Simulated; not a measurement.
# Li4H4P, a composed functional: a self-consistent calculation at fixed positions

Program: an electronic-structure code (development build), plane waves with its own PAW datasets. The cell is a known structure type with other elements put in, then strained and with its atoms displaced. It was generated, and needn't be a real material.

## Input

Lengths are in Å, energies in eV and positions fractional. Keys for the starting density, mixing and convergence are left out.

```yaml
crystal:
  lattice:
    - [-0.111164, 0.010757, 4.220671]
    - [3.156715, -3.290112, 2.016398]
    - [3.212293, 3.234526, -2.187697]
  atoms:
    - { symbol: Li, position: [0.22364, 0.181311, 0.622111] }
    - { symbol: Li, position: [0.394035, 0.364578, 0.194753] }
    - { symbol: Li, position: [0.787228, 0.828971, 0.406572] }
    - { symbol: Li, position: [0.631757, 0.589991, 0.822439] }
    - { symbol: H, position: [0.278374, 0.782284, 0.359987] }
    - { symbol: H, position: [0.012934, 0.635213, 0.752073] }
    - { symbol: H, position: [0.691034, 0.207216, 0.650885] }
    - { symbol: H, position: [0.934528, 0.356894, 0.210348] }
    - { symbol: P, position: [0.010277, 0.958257, 0.972161] }
kpoints:
  mp_grid: { grid: [3, 3, 3], shift: [0, 0, 0] }
magnetization:
  spin_polarized: false
scf:
  occupations: { method: fermi_dirac }
hamiltonian:
  pseudopotentials: { kind: paw }
  xc:
    exchange: pbe
    correlation: pbe
    exx: { coeff: 0.344, omega: 0.337 }
total_charge: 1
basis:
  ecutwfc: 420
```

## Result

The hybrid ran on the mesh above. Its free energy and density were then corrected to a 5×4×4 mesh, by adding the change that a PBE run showed between the two meshes.

- Free energy: -1643.4148 eV per cell, -182.6016 eV per atom (its zero depends on the PAW datasets)
- Valence electrons: 20
- k-points at the start of the run: 14
- Spin: not polarised

Electrons near each atom are the smooth valence density's integral over a sphere (radii in Å: Li 1.40, H 0.66, P 1.39). The spheres may overlap, only waves up to 11 Å⁻¹ are summed, and the values aren't ionic charges.

| Atom | Electrons |
|---|---|
| Li 1 | 2.61 |
| Li 2 | 2.57 |
| Li 3 | 2.68 |
| Li 4 | 2.68 |
| H 5 | 0.61 |
| H 6 | 0.65 |
| H 7 | 0.63 |
| H 8 | 0.61 |
| P 9 | 4.20 |

Long-wave Fourier components of the smooth valence density, as its integral over the cell times exp(-iG·r), in electrons:

| h k l | d, Å | Re | Im |
|---|---|---|---|
| 0 1 0 | 4.598 | 1.02 | 0.26 |
| 0 0 1 | 4.520 | 0.53 | 0.78 |
| 1 0 -1 | 3.604 | 1.84 | -0.45 |
| 1 0 0 | 3.550 | 1.22 | 0.33 |
| 1 1 -1 | 3.536 | 0.79 | -0.31 |
| 1 1 0 | 3.431 | 0.09 | 0.62 |
| 0 1 -1 | 3.267 | -0.54 | -0.06 |
| 0 1 1 | 3.181 | -1.04 | 0.34 |
| 1 -1 0 | 2.437 | 5.11 | -1.22 |
| 1 -1 -1 | 2.435 | -1.25 | -0.83 |
| 1 0 -2 | 2.407 | 5.12 | 0.19 |
| 1 1 -2 | 2.405 | -0.41 | -0.58 |
| 1 2 -1 | 2.373 | 4.79 | 0.70 |
| 1 0 1 | 2.360 | -0.99 | 0.39 |

This state isn't known to be the ground state.
